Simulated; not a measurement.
# Se2Tl2O8Ge2Zn2P4, PBE: a self-consistent calculation at fixed positions

Program: an electronic-structure code (development build), plane waves with its own PAW datasets. The cell is a stack of two films. It was generated, and needn't be a real material.

## Input

Lengths are in Å, energies in eV and positions fractional. Keys for the starting density, mixing and convergence are left out.

```yaml
crystal:
  lattice:
    - [5.238745, 0.020236, 0.034839]
    - [0.024724, 6.657875, -0.012261]
    - [0.071979, -0.020734, 11.005181]
  atoms:
    - { symbol: Se, position: [0.760531, 0.893348, 0.101233] }
    - { symbol: Se, position: [0.394286, 0.38235, 0.249939] }
    - { symbol: Tl, position: [0.908366, 0.142969, 0.414238] }
    - { symbol: Tl, position: [0.900854, 0.614834, 0.420655] }
    - { symbol: O, position: [0.756576, 0.864132, 0.277947] }
    - { symbol: O, position: [0.421251, 0.355466, 0.077962] }
    - { symbol: O, position: [0.684401, 0.354253, 0.308951] }
    - { symbol: O, position: [0.486627, 0.863831, 0.044133] }
    - { symbol: O, position: [0.953068, 0.03698, 0.044624] }
    - { symbol: O, position: [0.235218, 0.531059, 0.310365] }
    - { symbol: O, position: [0.24341, 0.184326, 0.29882] }
    - { symbol: O, position: [0.96081, 0.712282, 0.071798] }
    - { symbol: Ge, position: [0.879232, 0.378546, 0.579939] }
    - { symbol: Ge, position: [0.841113, 0.859751, 0.788448] }
    - { symbol: Zn, position: [0.355094, 0.862441, 0.565795] }
    - { symbol: Zn, position: [0.344339, 0.357954, 0.785749] }
    - { symbol: P, position: [0.071957, 0.642162, 0.919765] }
    - { symbol: P, position: [0.062468, 0.111251, 0.681803] }
    - { symbol: P, position: [0.59752, 0.121082, 0.915064] }
    - { symbol: P, position: [0.591084, 0.613405, 0.701339] }
kpoints:
  mp_grid: { grid: [4, 3, 2], shift: [0.5, 0.5, 0.0] }
magnetization:
  spin_polarized: false
scf:
  occupations: { method: fermi_dirac }
  lower_state_search: "off"
hamiltonian:
  pseudopotentials: { kind: paw }
  xc: pbe
basis:
  ecutwfc: 420
```

## Result

- Free energy: -56591.9113 eV per cell, -2829.5956 eV per atom (its zero depends on the PAW datasets)
- Energy extrapolated to zero smearing: -56591.7859 eV per cell
- Valence electrons: 178
- k-points at the start of the run: 12
- Spin: not polarised

Electrons near each atom are the smooth valence density's integral over a sphere (radii in Å: Se 1.40, Tl 1.40, O 0.95, Ge 1.40, Zn 1.40, P 1.39). The spheres may overlap, only waves up to 11 Å⁻¹ are summed, and the values aren't ionic charges.

| Atom | Electrons |
|---|---|
| Se 1 | 18.52 |
| Se 2 | 18.59 |
| Tl 3 | 11.44 |
| Tl 4 | 11.41 |
| O 5 | 5.50 |
| O 6 | 5.45 |
| O 7 | 5.82 |
| O 8 | 5.77 |
| O 9 | 5.90 |
| O 10 | 6.18 |
| O 11 | 5.85 |
| O 12 | 5.89 |
| Ge 13 | 13.27 |
| Ge 14 | 13.10 |
| Zn 15 | 10.95 |
| Zn 16 | 11.20 |
| P 17 | 4.46 |
| P 18 | 4.53 |
| P 19 | 4.06 |
| P 20 | 4.48 |

Long-wave Fourier components of the smooth valence density, as its integral over the cell times exp(-iG·r), in electrons:

| h k l | d, Å | Re | Im |
|---|---|---|---|
| 0 0 1 | 11.004 | -6.10 | -18.9 |
| 0 1 0 | 6.658 | 0.20 | -1.31 |
| 0 1 -1 | 5.706 | 26.6 | 8.60 |
| 0 1 1 | 5.687 | 9.76 | 20.6 |
| 0 0 2 | 5.502 | -9.39 | -3.90 |
| 1 0 0 | 5.238 | 9.85 | 18.6 |
| 1 0 1 | 4.754 | -12.6 | 8.17 |
| 1 0 -1 | 4.706 | -15.7 | -2.60 |
| 0 1 -2 | 4.249 | 4.52 | 27.5 |
| 0 1 2 | 4.233 | 27.8 | 4.67 |
| 1 1 0 | 4.132 | -11.4 | 30.5 |
| 1 -1 0 | 4.102 | 30.1 | 10.5 |
| 1 1 1 | 3.879 | 8.46 | 42.4 |
| 1 -1 1 | 3.859 | 31.2 | -4.78 |

This state isn't known to be the ground state.
